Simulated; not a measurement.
# Mg4EuGe2, PBE: a self-consistent calculation at fixed positions

Program: an electronic-structure code (development build), plane waves with its own PAW datasets. The cell is a known structure type with other elements put in, at an estimated volume. It was generated, and needn't be a real material.

## Input

Lengths are in Å, energies in eV and positions fractional. Keys for the starting density, mixing and convergence are left out.

```yaml
crystal:
  lattice:
    - [4.26243425, 0.0, 0.0]
    - [-2.13121713, 3.69138219, 0.0]
    - [-2.13121713, 1.23046073, 7.86456314]
  atoms:
    - { symbol: Mg, position: [0.4378, 0.5622, 0.3134] }
    - { symbol: Mg, position: [0.5622, 0.4378, 0.6866] }
    - { symbol: Mg, position: [0.1435, 0.8565, 0.4305] }
    - { symbol: Mg, position: [0.8565, 0.1435, 0.5695] }
    - { symbol: Eu, position: [0.0, 0.0, 0.0] }
    - { symbol: Ge, position: [0.2493, 0.7507, 0.7479] }
    - { symbol: Ge, position: [0.7507, 0.2493, 0.2521] }
kpoints:
  mp_grid: { grid: [5, 5, 3], shift: [0.5, 0.5, 0.5] }
magnetization:
  spin_polarized: true
scf:
  occupations: { method: fermi_dirac }
hamiltonian:
  pseudopotentials: { kind: paw }
  xc: pbe
basis:
  ecutwfc: 420
```

## Result

- Free energy: -25051.4517 eV per cell, -3578.7788 eV per atom (its zero depends on the PAW datasets)
- Energy extrapolated to zero smearing: -25051.3954 eV per cell
- Valence electrons: 85
- k-points at the start of the run: 24
- Spin: collinear
- Total spin moment of the cell: about 7.0 μB

Electrons near each atom are the smooth valence density's integral over a sphere (radii in Å: Mg 1.40, Eu 1.40, Ge 1.40). The spheres may overlap, only waves up to 11 Å⁻¹ are summed, and the values aren't ionic charges. The spin moments are the program's own, from other spheres that don't overlap.

| Atom | Electrons | Spin moment, μB |
|---|---|---|
| Mg 1 | 9.48 | 0.00 |
| Mg 2 | 9.48 | 0.00 |
| Mg 3 | 9.41 | 0.00 |
| Mg 4 | 9.41 | 0.00 |
| Eu 5 | 14.87 | 6.73 |
| Ge 6 | 13.28 | -0.01 |
| Ge 7 | 13.28 | -0.01 |

Long-wave Fourier components of the smooth valence density, as its integral over the cell times exp(-iG·r), in electrons:

| h k l | d, Å | Re | Im |
|---|---|---|---|
| 0 0 1 | 7.865 | -9.17 | 0.00 |
| 0 0 2 | 3.932 | -11.3 | 0.00 |
| 1 0 0 | 3.647 | 6.65 | 0.00 |
| 0 1 0 | 3.647 | 6.65 | 0.00 |
| 1 -1 -1 | 3.647 | 6.65 | 0.00 |
| 1 0 -1 | 3.523 | -2.86 | 0.00 |
| 1 -1 0 | 3.523 | -2.87 | 0.00 |
| 0 1 1 | 3.523 | -2.86 | 0.00 |
| 0 1 -1 | 3.129 | 17.3 | 0.00 |
| 1 0 1 | 3.129 | 17.3 | 0.00 |
| 1 -1 -2 | 3.129 | 17.3 | 0.00 |
| 1 0 -2 | 2.907 | 12.2 | 0.00 |
| 0 1 2 | 2.907 | 12.2 | 0.00 |
| 1 -1 1 | 2.907 | 12.2 | 0.00 |

This state isn't known to be the ground state.
